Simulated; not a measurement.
# Tm2N3, r2SCAN: a self-consistent calculation at fixed positions

Program: an electronic-structure code (development build), plane waves with its own PAW datasets. The cell is a known structure type with other elements put in, at an estimated volume. It was generated, and needn't be a real material.

## Input

Lengths are in Å, energies in eV and positions fractional. Keys for the starting density, mixing and convergence are left out.

```yaml
crystal:
  lattice:
    - [1.870114, 3.239131, 0.0]
    - [-1.870114, 3.239131, 0.0]
    - [0.0, 0.0, 5.95337]
  atoms:
    - { symbol: Tm, position: [0.3333, 0.3334, 0.24168] }
    - { symbol: Tm, position: [0.6667, 0.6666, 0.75832] }
    - { symbol: "N", position: [0.0, 0.0, 0.0] }
    - { symbol: "N", position: [0.3333, 0.3334, 0.64973] }
    - { symbol: "N", position: [0.6667, 0.6666, 0.35027] }
kpoints:
  mp_grid: { grid: [6, 6, 3], shift: [0.0, 0.0, 0.5] }
magnetization:
  spin_polarized: false
scf:
  occupations: { method: fermi_dirac }
  lower_state_search: standard
hamiltonian:
  pseudopotentials: { kind: paw }
  xc: r2scan
basis:
  ecutwfc: 500
```

## Result

- Free energy: -27000.7485 eV per cell, -5400.1497 eV per atom (its zero depends on the PAW datasets)
- Energy extrapolated to zero smearing: -27000.5514 eV per cell
- Valence electrons: 61
- k-points at the start of the run: 34
- Spin: not polarised

Electrons near each atom are the smooth valence density's integral over a sphere (radii in Å: Tm 1.40, N 1.02). The spheres may overlap, only waves up to 11 Å⁻¹ are summed, and the values aren't ionic charges.

| Atom | Electrons |
|---|---|
| Tm 1 | 21.03 |
| Tm 2 | 21.03 |
| N 3 | 4.57 |
| N 4 | 4.73 |
| N 5 | 4.73 |

Long-wave Fourier components of the smooth valence density, as its integral over the cell times exp(-iG·r), in electrons:

| h k l | d, Å | Re | Im |
|---|---|---|---|
| 0 0 1 | 5.953 | 1.28 | 0.00 |
| 0 1 0 | 3.239 | -16.4 | 0.00 |
| 1 0 0 | 3.239 | -16.4 | 0.00 |
| 1 1 0 | 3.239 | -16.4 | 0.00 |
| 0 0 2 | 2.977 | -29.8 | 0.00 |
| 0 1 1 | 2.845 | -17.3 | 0.00 |
| 0 1 -1 | 2.845 | 26.1 | 0.00 |
| 1 0 1 | 2.845 | -17.3 | 0.00 |
| 1 0 -1 | 2.845 | 26.1 | 0.00 |
| 1 1 1 | 2.845 | 26.1 | 0.00 |
| 1 1 -1 | 2.845 | -17.3 | 0.00 |
| 0 1 2 | 2.192 | 9.43 | 0.00 |
| 0 1 -2 | 2.192 | 21.8 | 0.00 |
| 1 0 2 | 2.192 | 9.41 | 0.00 |

This state isn't known to be the ground state.
